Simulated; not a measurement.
# Ru8Hg4, a composed functional: a self-consistent calculation at fixed positions

Program: an electronic-structure code (development build), plane waves with its own PAW datasets. The cell is a known structure type with other elements put in, at an estimated volume. It was generated, and needn't be a real material.

## Input

Lengths are in Å, energies in eV and positions fractional. Keys for the starting density, mixing and convergence are left out.

```yaml
crystal:
  lattice:
    - [3.314788, 5.741381, 0.0]
    - [-3.314788, 5.741381, 0.0]
    - [0.0, 0.0, 10.878169]
  atoms:
    - { symbol: Ru, position: [0.17, 0.17, 0.25] }
    - { symbol: Ru, position: [0.83, 0.34, 0.75] }
    - { symbol: Ru, position: [0.66, 0.17, 0.25] }
    - { symbol: Ru, position: [0.83, 0.83, 0.75] }
    - { symbol: Ru, position: [0.17, 0.66, 0.25] }
    - { symbol: Ru, position: [0.34, 0.83, 0.75] }
    - { symbol: Hg, position: [0.3333, 0.3334, 0.07] }
    - { symbol: Hg, position: [0.6666, 0.6667, 0.57] }
    - { symbol: Hg, position: [0.3333, 0.3334, 0.43] }
    - { symbol: Hg, position: [0.6667, 0.6667, 0.93] }
    - { symbol: Ru, position: [0.0, 0.0, 0.0] }
    - { symbol: Ru, position: [0.0, 0.0, 0.5] }
kpoints:
  mp_grid: { grid: [3, 3, 2], shift: [0.0, 0.0, 0.5] }
magnetization:
  spin_polarized: false
scf:
  occupations: { method: fermi_dirac }
  lower_state_search: "off"
hamiltonian:
  pseudopotentials: { kind: paw }
  xc:
    exchange: { pbe: { weight: 1.0, kappa: 0.506, mu: 0.2561 } }
    correlation: lda
basis:
  ecutwfc: 420
```

## Result

- Free energy: -103302.2814 eV per cell, -8608.5235 eV per atom (its zero depends on the PAW datasets)
- Energy extrapolated to zero smearing: -103301.4443 eV per cell
- Valence electrons: 208
- k-points at the start of the run: 6
- Spin: not polarised

Electrons near each atom are the smooth valence density's integral over a sphere (radii in Å: Ru 1.40, Hg 1.40). The spheres may overlap, only waves up to 11 Å⁻¹ are summed, and the values aren't ionic charges.

| Atom | Electrons |
|---|---|
| Ru 1 | 14.62 |
| Ru 2 | 14.62 |
| Ru 3 | 14.62 |
| Ru 4 | 14.62 |
| Ru 5 | 14.62 |
| Ru 6 | 14.62 |
| Hg 7 | 18.57 |
| Hg 8 | 18.57 |
| Hg 9 | 18.57 |
| Hg 10 | 18.57 |
| Ru 11 | 14.44 |
| Ru 12 | 14.44 |

Long-wave Fourier components of the smooth valence density, as its integral over the cell times exp(-iG·r), in electrons:

| h k l | d, Å | Re | Im |
|---|---|---|---|
| 0 1 0 | 5.741 | 4.54 | 0.01 |
| 1 0 0 | 5.741 | 4.55 | -0.01 |
| 1 1 0 | 5.741 | 4.55 | 0.01 |
| 0 0 2 | 5.439 | -10.7 | 0.00 |
| 0 1 1 | 5.078 | -48.6 | 0.01 |
| 0 1 -1 | 5.078 | 48.6 | -0.01 |
| 1 0 1 | 5.078 | -48.6 | 0.00 |
| 1 0 -1 | 5.078 | 48.6 | 0.01 |
| 1 1 1 | 5.078 | 48.6 | 0.00 |
| 1 1 -1 | 5.078 | -48.6 | 0.01 |
| 0 1 2 | 3.949 | -5.61 | 0.01 |
| 0 1 -2 | 3.949 | -5.61 | 0.01 |
| 1 0 2 | 3.949 | -5.60 | 0.00 |
| 1 0 -2 | 3.949 | -5.60 | -0.01 |

This state isn't known to be the ground state.
